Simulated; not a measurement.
# TeLa, r2SCAN: a self-consistent calculation at fixed positions

Program: an electronic-structure code (development build), plane waves with its own PAW datasets. The cell is a known structure type with other elements put in, at an estimated volume. It was generated, and needn't be a real material.

## Input

Lengths are in Å, energies in eV and positions fractional. Keys for the starting density, mixing and convergence are left out.

```yaml
crystal:
  lattice:
    - [4.140478, 0.0, 0.0]
    - [-2.070239, 3.585764, 0.0]
    - [0.0, 0.0, 4.250598]
  atoms:
    - { symbol: Te, position: [0.0, 0.0, 0.0] }
    - { symbol: La, position: [0.3333, 0.6667, 0.5] }
kpoints:
  mp_grid: { grid: [5, 5, 4], shift: [0.0, 0.0, 0.0] }
magnetization:
  spin_polarized: false
scf:
  occupations: { method: fermi_dirac }
  lower_state_search: "off"
hamiltonian:
  pseudopotentials: { kind: paw }
  xc: r2scan
basis:
  ecutwfc: 500
```

## Result

- Free energy: -13262.8105 eV per cell, -6631.4052 eV per atom (its zero depends on the PAW datasets)
- Energy extrapolated to zero smearing: -13262.7701 eV per cell
- Valence electrons: 27
- k-points at the start of the run: 27
- Spin: not polarised

Electrons near each atom are the smooth valence density's integral over a sphere (radii in Å: Te 1.40, La 1.40). The spheres may overlap, only waves up to 11 Å⁻¹ are summed, and the values aren't ionic charges.

| Atom | Electrons |
|---|---|
| Te 1 | 14.31 |
| La 2 | 8.23 |

Long-wave Fourier components of the smooth valence density, as its integral over the cell times exp(-iG·r), in electrons:

| h k l | d, Å | Re | Im |
|---|---|---|---|
| 0 0 1 | 4.251 | 5.80 | 0.00 |
| 1 0 0 | 3.586 | 8.26 | -4.51 |
| 0 1 0 | 3.586 | 8.26 | 4.51 |
| 1 -1 0 | 3.586 | 8.26 | 4.51 |
| 0 1 1 | 2.741 | 10.3 | -2.91 |
| 0 1 -1 | 2.741 | 10.3 | -2.91 |
| 1 0 1 | 2.741 | 10.3 | 2.91 |
| 1 0 -1 | 2.741 | 10.3 | 2.91 |
| 1 -1 1 | 2.741 | 10.3 | -2.91 |
| 1 -1 -1 | 2.741 | 10.3 | -2.91 |
| 0 0 2 | 2.125 | 8.19 | 0.00 |
| 1 1 0 | 2.070 | 7.85 | 0.00 |
| 2 -1 0 | 2.070 | 7.85 | 0.00 |
| 1 -2 0 | 2.070 | 7.85 | 0.00 |

This state isn't known to be the ground state.
